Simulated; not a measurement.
# Sr2TiO4, r2SCAN: a self-consistent calculation at fixed positions

Program: an electronic-structure code (development build), plane waves with its own PAW datasets. The cell matches entry 1517788 of the Crystallography Open Database, at 0.995 times its volume per atom.

## Input

Lengths are in Å, energies in eV and positions fractional. Keys for the starting density, mixing and convergence are left out.

```yaml
crystal:
  lattice:
    - [-1.93865887, 1.93865887, 6.28916112]
    - [1.93865887, -1.93865887, 6.28916112]
    - [1.93865887, 1.93865887, -6.28916112]
  atoms:
    - { symbol: Sr, position: [0.355, 0.355, 0.0] }
    - { symbol: Sr, position: [0.645, 0.645, 0.0] }
    - { symbol: Ti, position: [0.0, 0.0, 0.0] }
    - { symbol: O, position: [0.5, 0.0, 0.5] }
    - { symbol: O, position: [0.0, 0.5, 0.5] }
    - { symbol: O, position: [0.152, 0.152, 0.0] }
    - { symbol: O, position: [0.848, 0.848, 0.0] }
kpoints:
  mp_grid: { grid: [5, 5, 7], shift: [0.0, 0.0, 0.5] }
magnetization:
  spin_polarized: true
scf:
  occupations: { method: fermi_dirac }
hamiltonian:
  pseudopotentials: { kind: paw }
  xc: r2scan
basis:
  ecutwfc: 500
```

## Result

- Free energy: -11901.8673 eV per cell, -1700.2668 eV per atom (its zero depends on the PAW datasets)
- Energy extrapolated to zero smearing: -11901.8673 eV per cell
- Valence electrons: 56
- k-points at the start of the run: 54
- Spin: collinear, with every site's spin moment under 0.01 μB

Electrons near each atom are the smooth valence density's integral over a sphere (radii in Å: Sr 1.40, Ti 1.40, O 0.95). The spheres may overlap, only waves up to 11 Å⁻¹ are summed, and the values aren't ionic charges.

| Atom | Electrons |
|---|---|
| Sr 1 | 8.08 |
| Sr 2 | 8.08 |
| Ti 3 | 12.29 |
| O 4 | 5.82 |
| O 5 | 5.82 |
| O 6 | 5.72 |
| O 7 | 5.72 |

Long-wave Fourier components of the smooth valence density, as its integral over the cell times exp(-iG·r), in electrons:

| h k l | d, Å | Re | Im |
|---|---|---|---|
| 1 1 -1 | 6.289 | 14.0 | 0.00 |
| 0 1 -1 | 3.705 | 7.07 | 0.00 |
| 0 1 0 | 3.705 | 7.07 | 0.00 |
| 1 0 0 | 3.705 | 7.07 | 0.00 |
| 1 0 -1 | 3.705 | 7.07 | 0.00 |
| 2 2 -2 | 3.145 | 0.74 | 0.00 |
| 1 2 -2 | 2.847 | 6.32 | 0.00 |
| 1 2 -1 | 2.847 | 6.32 | 0.00 |
| 2 1 -1 | 2.847 | 6.32 | 0.00 |
| 2 1 -2 | 2.847 | 6.32 | 0.00 |
| 0 0 1 | 2.742 | 15.0 | 0.00 |
| 1 -1 0 | 2.742 | 15.0 | 0.00 |
| 0 2 -1 | 2.513 | -6.41 | 0.00 |
| 1 1 0 | 2.513 | -6.41 | 0.00 |

This state isn't known to be the ground state.
